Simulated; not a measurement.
# Cu2Sc2O4, PBE +U: a self-consistent calculation at fixed positions

Program: an electronic-structure code (development build), plane waves with its own PAW datasets. The cell matches entry 4000164 of the Crystallography Open Database, at 1.006 times its volume per atom.

## Input

Lengths are in Å, energies in eV and positions fractional. Keys for the starting density, mixing and convergence are left out.

```yaml
crystal:
  lattice:
    - [3.23448356, 0.0, 0.0]
    - [-1.61724178, 2.80114795, 0.0]
    - [0.0, 0.0, 11.43769509]
  atoms:
    - { symbol: Cu, position: [0.3333, 0.6667, 0.25] }
    - { symbol: Cu, position: [0.6666, 0.3333, 0.75] }
    - { symbol: Sc, position: [0.0, 0.0, 0.0] }
    - { symbol: Sc, position: [0.0, 0.0, 0.5] }
    - { symbol: O, position: [0.3333, 0.6667, 0.08969] }
    - { symbol: O, position: [0.6666, 0.3333, 0.58969] }
    - { symbol: O, position: [0.3333, 0.6667, 0.41031] }
    - { symbol: O, position: [0.6667, 0.3334, 0.91031] }
kpoints:
  mp_grid: { grid: [6, 6, 2], shift: [0.0, 0.0, 0.0] }
magnetization:
  spin_polarized: true
scf:
  occupations: { method: cold, width: 0.018 }
hamiltonian:
  pseudopotentials: { kind: paw }
  xc: pbe
  hubbard:
    projectors: all-electron-ortho-atomic
    sites: [{ species: Cu, l: d, u_eff: 5.15 }]
basis:
  ecutwfc: 420
```

## Result

- Free energy: -19799.4081 eV per cell, -2474.9260 eV per atom (its zero depends on the PAW datasets)
- Energy extrapolated to zero smearing: -19799.4081 eV per cell
- Valence electrons: 84
- k-points at the start of the run: 40
- Spin: collinear, with every site's spin moment under 0.01 μB

Electrons near each atom are the smooth valence density's integral over a sphere (radii in Å: Cu 1.40, Sc 1.40, O 0.95). The spheres may overlap, only waves up to 11 Å⁻¹ are summed, and the values aren't ionic charges.

| Atom | Electrons |
|---|---|
| Cu 1 | 19.03 |
| Cu 2 | 19.03 |
| Sc 3 | 9.91 |
| Sc 4 | 9.91 |
| O 5 | 5.76 |
| O 6 | 5.76 |
| O 7 | 5.76 |
| O 8 | 5.76 |

Long-wave Fourier components of the smooth valence density, as its integral over the cell times exp(-iG·r), in electrons:

| h k l | d, Å | Re | Im |
|---|---|---|---|
| 0 0 2 | 5.719 | -7.20 | 0.00 |
| 0 0 4 | 2.859 | 29.8 | 0.00 |
| 0 1 0 | 2.801 | -10.9 | 0.00 |
| 1 0 0 | 2.801 | -10.9 | -0.01 |
| 1 -1 0 | 2.801 | -10.9 | -0.01 |
| 0 1 1 | 2.721 | 31.8 | 0.00 |
| 0 1 -1 | 2.721 | -31.8 | 0.00 |
| 1 0 1 | 2.721 | -31.8 | -0.01 |
| 1 0 -1 | 2.721 | 31.8 | 0.01 |
| 1 -1 1 | 2.721 | 31.8 | 0.01 |
| 1 -1 -1 | 2.721 | -31.8 | -0.01 |
| 0 1 2 | 2.516 | 20.6 | 0.00 |
| 0 1 -2 | 2.516 | 20.6 | 0.00 |
| 1 0 2 | 2.516 | 20.6 | 0.01 |

This state isn't known to be the ground state.
